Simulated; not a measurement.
# Cs3Cl6Sc, PBE0: a self-consistent calculation at fixed positions

Program: an electronic-structure code (development build), plane waves with its own PAW datasets. The cell is strained, with displaced atoms. It was generated, and needn't be a real material.

## Input

Lengths are in Å, energies in eV and positions fractional. Keys for the starting density, mixing and convergence are left out.

```yaml
crystal:
  lattice:
    - [-0.000119, 5.438607, 5.439632]
    - [5.440809, 0.000854, 5.438659]
    - [5.440242, 5.437068, 0.00142]
  atoms:
    - { symbol: Cs, position: [0.254049, 0.243714, 0.246388] }
    - { symbol: Cs, position: [0.754318, 0.750908, 0.743511] }
    - { symbol: Cs, position: [0.501881, 0.491881, 0.505669] }
    - { symbol: Cl, position: [0.232989, 0.760965, 0.756718] }
    - { symbol: Cl, position: [0.757457, 0.236925, 0.765935] }
    - { symbol: Cl, position: [0.759397, 0.236881, 0.245206] }
    - { symbol: Cl, position: [0.238706, 0.76084, 0.236658] }
    - { symbol: Cl, position: [0.759565, 0.762573, 0.239204] }
    - { symbol: Cl, position: [0.236049, 0.232307, 0.772917] }
    - { symbol: Sc, position: [0.00493, 0.997575, 0.995123] }
kpoints:
  mp_grid: { grid: [2, 2, 2], shift: [0, 0, 0] }
magnetization:
  spin_polarized: false
scf:
  occupations: { method: gaussian, width: 0.0149 }
hamiltonian:
  pseudopotentials: { kind: paw }
  xc: pbe0
basis:
  ecutwfc: 420
```

## Result

The hybrid ran on the mesh above. Its free energy and density were then corrected to a 3×3×3 mesh, by adding the change that a PBE run showed between the two meshes.

- Free energy: -25662.3989 eV per cell, -2566.2399 eV per atom (its zero depends on the PAW datasets)
- Valence electrons: 80
- k-points at the start of the run: 8
- Spin: not polarised

Electrons near each atom are the smooth valence density's integral over a sphere (radii in Å: Cs 1.40, Cl 1.28, Sc 1.40). The spheres may overlap, only waves up to 11 Å⁻¹ are summed, and the values aren't ionic charges.

| Atom | Electrons |
|---|---|
| Cs 1 | 6.67 |
| Cs 2 | 6.67 |
| Cs 3 | 6.87 |
| Cl 4 | 6.27 |
| Cl 5 | 6.28 |
| Cl 6 | 6.27 |
| Cl 7 | 6.26 |
| Cl 8 | 6.26 |
| Cl 9 | 6.28 |
| Sc 10 | 9.25 |

Long-wave Fourier components of the smooth valence density, as its integral over the cell times exp(-iG·r), in electrons:

| h k l | d, Å | Re | Im |
|---|---|---|---|
| 1 0 0 | 6.281 | 4.99 | -0.12 |
| 1 1 1 | 6.281 | 4.20 | 0.12 |
| 0 1 0 | 6.280 | 5.67 | -0.16 |
| 0 0 1 | 6.279 | 5.09 | 0.41 |
| 0 1 1 | 5.441 | 14.3 | -0.38 |
| 1 1 0 | 5.438 | 14.4 | 0.46 |
| 1 0 1 | 5.437 | 14.4 | -0.48 |
| 1 2 1 | 3.846 | 11.4 | 0.62 |
| 1 -1 0 | 3.846 | 11.5 | -1.24 |
| 1 0 -1 | 3.846 | 11.5 | -1.44 |
| 2 1 1 | 3.846 | 11.4 | 0.00 |
| 1 1 2 | 3.846 | 11.4 | 0.04 |
| 0 1 -1 | 3.844 | 11.6 | -0.38 |
| 1 -1 -1 | 3.281 | 2.51 | -0.44 |

This state isn't known to be the ground state.
